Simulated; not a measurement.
# F2Hg2Cu2, HSE06: a self-consistent calculation at fixed positions

Program: an electronic-structure code (development build), plane waves with its own PAW datasets. The cell is a known structure type with other elements put in, at an estimated volume. It was generated, and needn't be a real material.

## Input

Lengths are in Å, energies in eV and positions fractional. Keys for the starting density, mixing and convergence are left out.

```yaml
crystal:
  lattice:
    - [-4.59960223, 0.0, 0.0]
    - [0.0, 0.0, 5.33485152]
    - [0.0, 4.62944574, 2.66742526]
  atoms:
    - { symbol: F, position: [0.75, 0.1337, 0.7342] }
    - { symbol: F, position: [0.25, 0.8679, 0.2658] }
    - { symbol: Hg, position: [0.75, 0.6725, 0.655] }
    - { symbol: Hg, position: [0.25, 0.3275, 0.345] }
    - { symbol: Cu, position: [0.0, 0.0062, 0.0] }
    - { symbol: Cu, position: [0.5, 0.0062, 0.0] }
kpoints:
  mp_grid: { grid: [2, 2, 2], shift: [0, 0, 0] }
magnetization:
  spin_polarized: false
scf:
  occupations: { method: fermi_dirac }
hamiltonian:
  pseudopotentials: { kind: paw }
  xc: hse06
basis:
  ecutwfc: 420
```

## Result

The hybrid ran on the mesh above. Its free energy and density were then corrected to a 4×4×4 mesh, by adding the change that a PBE run showed between the two meshes.

- Free energy: -42494.0826 eV per cell, -7082.3471 eV per atom (its zero depends on the PAW datasets)
- Valence electrons: 92
- k-points at the start of the run: 6
- Spin: not polarised

Electrons near each atom are the smooth valence density's integral over a sphere (radii in Å: F 0.96, Hg 1.40, Cu 1.40). The spheres may overlap, only waves up to 11 Å⁻¹ are summed, and the values aren't ionic charges.

| Atom | Electrons |
|---|---|
| F 1 | 6.95 |
| F 2 | 6.95 |
| Hg 3 | 18.54 |
| Hg 4 | 18.54 |
| Cu 5 | 20.12 |
| Cu 6 | 20.12 |

Long-wave Fourier components of the smooth valence density, as its integral over the cell times exp(-iG·r), in electrons:

| h k l | d, Å | Re | Im |
|---|---|---|---|
| 0 0 1 | 4.629 | 14.0 | 0.00 |
| 0 1 0 | 4.622 | 26.7 | -1.35 |
| 0 1 1 | 4.622 | 26.7 | -1.35 |
| 1 0 1 | 3.263 | -33.4 | 0.00 |
| 1 0 -1 | 3.263 | 33.4 | 0.00 |
| 1 1 0 | 3.260 | -15.3 | -0.04 |
| 1 1 1 | 3.260 | 15.3 | 0.04 |
| 1 -1 0 | 3.260 | 15.3 | -0.04 |
| 1 -1 -1 | 3.260 | -15.3 | 0.04 |
| 0 1 2 | 2.671 | 41.9 | -1.04 |
| 0 1 -1 | 2.671 | 41.9 | -1.04 |
| 0 2 1 | 2.667 | 60.3 | -2.25 |
| 0 0 2 | 2.315 | 9.41 | 0.00 |
| 0 2 0 | 2.311 | 13.6 | -1.97 |

This state isn't known to be the ground state.
